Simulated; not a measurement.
# Fe4Cr4S8Se, PBE: a self-consistent calculation at fixed positions

Program: an electronic-structure code (development build), plane waves with its own PAW datasets. The cell is a crystal's, with a point defect. It was generated, and needn't be a real material.

## Input

Lengths are in Å, energies in eV and positions fractional. Keys for the starting density, mixing and convergence are left out.

```yaml
crystal:
  lattice:
    - [5.312371, 3.084671, -0.076663]
    - [-3.581243, 6.238039, 0.029917]
    - [-0.071941, -2.090018, 6.527855]
  atoms:
    - { symbol: Fe, position: [0.071784, 0.108819, 0.43406] }
    - { symbol: Fe, position: [0.059823, 0.648981, 0.428921] }
    - { symbol: Fe, position: [0.567979, 0.85073, 0.432113] }
    - { symbol: Fe, position: [0.559328, 0.338139, 0.42144] }
    - { symbol: Cr, position: [0.989126, 0.997176, 0.982123] }
    - { symbol: Cr, position: [0.015606, 0.48402, 0.017957] }
    - { symbol: Cr, position: [0.48642, 0.739917, 0.985379] }
    - { symbol: Cr, position: [0.511341, 0.255763, 0.020799] }
    - { symbol: S, position: [0.124724, 0.194799, 0.814904] }
    - { symbol: S, position: [0.127538, 0.693615, 0.78889] }
    - { symbol: S, position: [0.636148, 0.916991, 0.790969] }
    - { symbol: S, position: [0.627784, 0.467741, 0.827525] }
    - { symbol: S, position: [0.374911, 0.578069, 0.270067] }
    - { symbol: S, position: [0.365742, 0.029496, 0.20319] }
    - { symbol: S, position: [0.855339, 0.277892, 0.189993] }
    - { symbol: S, position: [0.893993, 0.806666, 0.229773] }
    - { symbol: Se, position: [0.485785, 0.678286, 0.625059] }
kpoints:
  mp_grid: { grid: [3, 3, 3], shift: [0.0, 0.0, 0.5] }
magnetization:
  spin_polarized: false
scf:
  occupations: { method: fermi_dirac }
  lower_state_search: "off"
hamiltonian:
  pseudopotentials: { kind: paw }
  xc: pbe
basis:
  ecutwfc: 420
```

## Result

- Free energy: -44111.7643 eV per cell, -2594.8097 eV per atom (its zero depends on the PAW datasets)
- Energy extrapolated to zero smearing: -44111.2002 eV per cell
- Valence electrons: 184
- k-points at the start of the run: 14
- Spin: not polarised

Electrons near each atom are the smooth valence density's integral over a sphere (radii in Å: Fe 1.40, Cr 1.40, S 1.32, Se 1.40). The spheres may overlap, only waves up to 11 Å⁻¹ are summed, and the values aren't ionic charges.

| Atom | Electrons |
|---|---|
| Fe 1 | 15.26 |
| Fe 2 | 15.73 |
| Fe 3 | 15.99 |
| Fe 4 | 15.40 |
| Cr 5 | 13.50 |
| Cr 6 | 13.29 |
| Cr 7 | 13.70 |
| Cr 8 | 13.36 |
| S 9 | 5.41 |
| S 10 | 5.41 |
| S 11 | 5.95 |
| S 12 | 5.52 |
| S 13 | 5.58 |
| S 14 | 5.40 |
| S 15 | 5.49 |
| S 16 | 5.49 |
| Se 17 | 16.09 |

Long-wave Fourier components of the smooth valence density, as its integral over the cell times exp(-iG·r), in electrons:

| h k l | d, Å | Re | Im |
|---|---|---|---|
| 0 1 0 | 6.949 | -3.11 | 16.7 |
| 0 0 1 | 6.521 | -2.97 | -16.2 |
| 1 0 0 | 6.045 | -13.9 | -2.20 |
| 0 1 -1 | 5.519 | 12.0 | -10.2 |
| 1 0 -1 | 4.890 | 9.44 | 10.1 |
| 1 -1 0 | 4.657 | 5.95 | 11.9 |
| 1 1 0 | 4.470 | 12.7 | -9.39 |
| 1 1 -1 | 4.339 | -15.4 | 0.73 |
| 0 1 1 | 4.240 | -10.4 | -16.1 |
| 1 0 1 | 4.084 | 10.0 | -5.50 |
| 1 -1 1 | 3.855 | -18.5 | 3.11 |
| 1 -1 -1 | 3.728 | 8.41 | -10.0 |
| 0 2 0 | 3.474 | -18.9 | -9.08 |
| 0 2 -1 | 3.459 | 7.19 | 10.0 |

This state isn't known to be the ground state.
